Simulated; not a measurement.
# Eu4Pd3Ge4, PBE: a self-consistent calculation at fixed positions

Program: an electronic-structure code (development build), plane waves with its own PAW datasets. The cell is a crystal's, with a point defect. It was generated, and needn't be a real material.

## Input

Lengths are in Å, energies in eV and positions fractional. Keys for the starting density, mixing and convergence are left out.

```yaml
crystal:
  lattice:
    - [6.181755, -0.04799, 0.031738]
    - [-0.047641, 6.074949, 0.019305]
    - [-2.435223, 0.041261, 6.952834]
  atoms:
    - { symbol: Eu, position: [0.320072, 0.127796, 0.117896] }
    - { symbol: Eu, position: [0.186601, 0.634542, 0.384382] }
    - { symbol: Eu, position: [0.680701, 0.867022, 0.889626] }
    - { symbol: Eu, position: [0.807139, 0.362176, 0.616946] }
    - { symbol: Pd, position: [0.928664, 0.098046, 0.316665] }
    - { symbol: Pd, position: [0.070248, 0.893819, 0.679635] }
    - { symbol: Pd, position: [0.424913, 0.402278, 0.813107] }
    - { symbol: Ge, position: [0.320887, 0.12874, 0.551307] }
    - { symbol: Ge, position: [0.181447, 0.632212, 0.94978] }
    - { symbol: Ge, position: [0.685853, 0.865349, 0.449939] }
    - { symbol: Ge, position: [0.824328, 0.372661, 0.054962] }
kpoints:
  mp_grid: { grid: [3, 3, 3], shift: [0.0, 0.0, 0.5] }
magnetization:
  spin_polarized: false
scf:
  occupations: { method: fermi_dirac }
  lower_state_search: "off"
hamiltonian:
  pseudopotentials: { kind: paw }
  xc: pbe
basis:
  ecutwfc: 420
```

## Result

- Free energy: -73145.8709 eV per cell, -6649.6246 eV per atom (its zero depends on the PAW datasets)
- Energy extrapolated to zero smearing: -73144.1250 eV per cell
- Valence electrons: 178
- k-points at the start of the run: 14
- Spin: not polarised

Electrons near each atom are the smooth valence density's integral over a sphere (radii in Å: Eu 1.40, Pd 1.40, Ge 1.40). The spheres may overlap, only waves up to 11 Å⁻¹ are summed, and the values aren't ionic charges.

| Atom | Electrons |
|---|---|
| Eu 1 | 14.71 |
| Eu 2 | 14.72 |
| Eu 3 | 14.69 |
| Eu 4 | 14.73 |
| Pd 5 | 17.47 |
| Pd 6 | 17.46 |
| Pd 7 | 17.41 |
| Ge 8 | 13.11 |
| Ge 9 | 12.96 |
| Ge 10 | 13.00 |
| Ge 11 | 12.95 |

Long-wave Fourier components of the smooth valence density, as its integral over the cell times exp(-iG·r), in electrons:

| h k l | d, Å | Re | Im |
|---|---|---|---|
| 0 0 1 | 6.965 | -7.21 | 14.4 |
| 0 1 0 | 6.074 | 13.1 | -7.88 |
| 1 0 0 | 5.844 | 13.6 | -6.88 |
| 1 0 -1 | 5.432 | -13.3 | 10.6 |
| 0 1 1 | 4.593 | -26.9 | -14.8 |
| 0 1 -1 | 4.563 | -11.5 | 8.50 |
| 1 -1 0 | 4.238 | 0.70 | -2.98 |
| 1 1 0 | 4.185 | 9.25 | 13.2 |
| 1 -1 -1 | 4.083 | -24.5 | -12.2 |
| 1 1 -1 | 4.016 | 5.37 | -2.83 |
| 1 0 1 | 3.896 | -10.4 | -14.4 |
| 1 0 -2 | 3.542 | -3.89 | 12.7 |
| 0 0 2 | 3.483 | 12.6 | 7.98 |
| 1 -1 1 | 3.287 | 11.9 | 11.3 |

This state isn't known to be the ground state.
